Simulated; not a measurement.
# Sc2Al2O2C2, a composed functional: a self-consistent calculation at fixed positions

Program: an electronic-structure code (development build), plane waves with its own PAW datasets. The cell is strained, with displaced atoms. It was generated, and needn't be a real material.

## Input

Lengths are in Å, energies in eV and positions fractional. Keys for the starting density, mixing and convergence are left out.

```yaml
crystal:
  lattice:
    - [1.62986, 2.855916, 0.005342]
    - [-1.649504, 2.867257, -0.012106]
    - [0.060278, -1.91975, 10.193598]
  atoms:
    - { symbol: Sc, position: [0.079354, 0.965243, 0.023968] }
    - { symbol: Sc, position: [0.44709, 0.558289, 0.509345] }
    - { symbol: Al, position: [0.732647, 0.718342, 0.216391] }
    - { symbol: Al, position: [0.350091, 0.224848, 0.784395] }
    - { symbol: O, position: [0.100546, 0.259086, 0.591956] }
    - { symbol: O, position: [0.82881, 0.778815, 0.414643] }
    - { symbol: C, position: [0.646298, 0.531708, 0.834305] }
    - { symbol: C, position: [0.362126, 0.419951, 0.186277] }
kpoints:
  mp_grid: { grid: [6, 6, 2], shift: [0.5, 0.5, 0.0] }
magnetization:
  spin_polarized: false
scf:
  occupations: { method: fermi_dirac }
  lower_state_search: "off"
hamiltonian:
  pseudopotentials: { kind: paw }
  xc: { exchange: { b88: 0.16, rpw86: 0.84 }, correlation: lyp }
basis:
  ecutwfc: 420
```

## Result

- Free energy: -7064.6865 eV per cell, -883.0858 eV per atom (its zero depends on the PAW datasets)
- Energy extrapolated to zero smearing: -7064.6722 eV per cell
- Valence electrons: 48
- k-points at the start of the run: 36
- Spin: not polarised

Electrons near each atom are the smooth valence density's integral over a sphere (radii in Å: Sc 1.40, Al 1.40, O 0.95, C 1.06). The spheres may overlap, only waves up to 11 Å⁻¹ are summed, and the values aren't ionic charges.

| Atom | Electrons |
|---|---|
| Sc 1 | 9.67 |
| Sc 2 | 10.22 |
| Al 3 | 3.26 |
| Al 4 | 3.10 |
| O 5 | 5.82 |
| O 6 | 5.80 |
| C 7 | 3.97 |
| C 8 | 4.06 |

Long-wave Fourier components of the smooth valence density, as its integral over the cell times exp(-iG·r), in electrons:

| h k l | d, Å | Re | Im |
|---|---|---|---|
| 0 0 1 | 10.191 | -5.50 | -0.96 |
| 0 0 2 | 5.095 | 14.7 | -3.18 |
| 0 0 3 | 3.397 | -6.24 | -0.84 |
| 1 1 -1 | 2.850 | -1.19 | -1.39 |
| 0 1 0 | 2.839 | -3.80 | 2.71 |
| 1 0 0 | 2.827 | 1.96 | -3.44 |
| 1 1 0 | 2.812 | 6.42 | -2.24 |
| 0 1 -1 | 2.811 | 4.88 | 0.62 |
| 1 0 -1 | 2.785 | 4.22 | -1.51 |
| 1 1 -2 | 2.682 | 10.5 | -0.19 |
| 1 0 1 | 2.667 | 4.74 | -1.93 |
| 0 1 1 | 2.664 | 12.2 | -2.70 |
| 0 1 -2 | 2.596 | 10.3 | 4.48 |
| 1 1 1 | 2.590 | 11.5 | -0.77 |

This state isn't known to be the ground state.
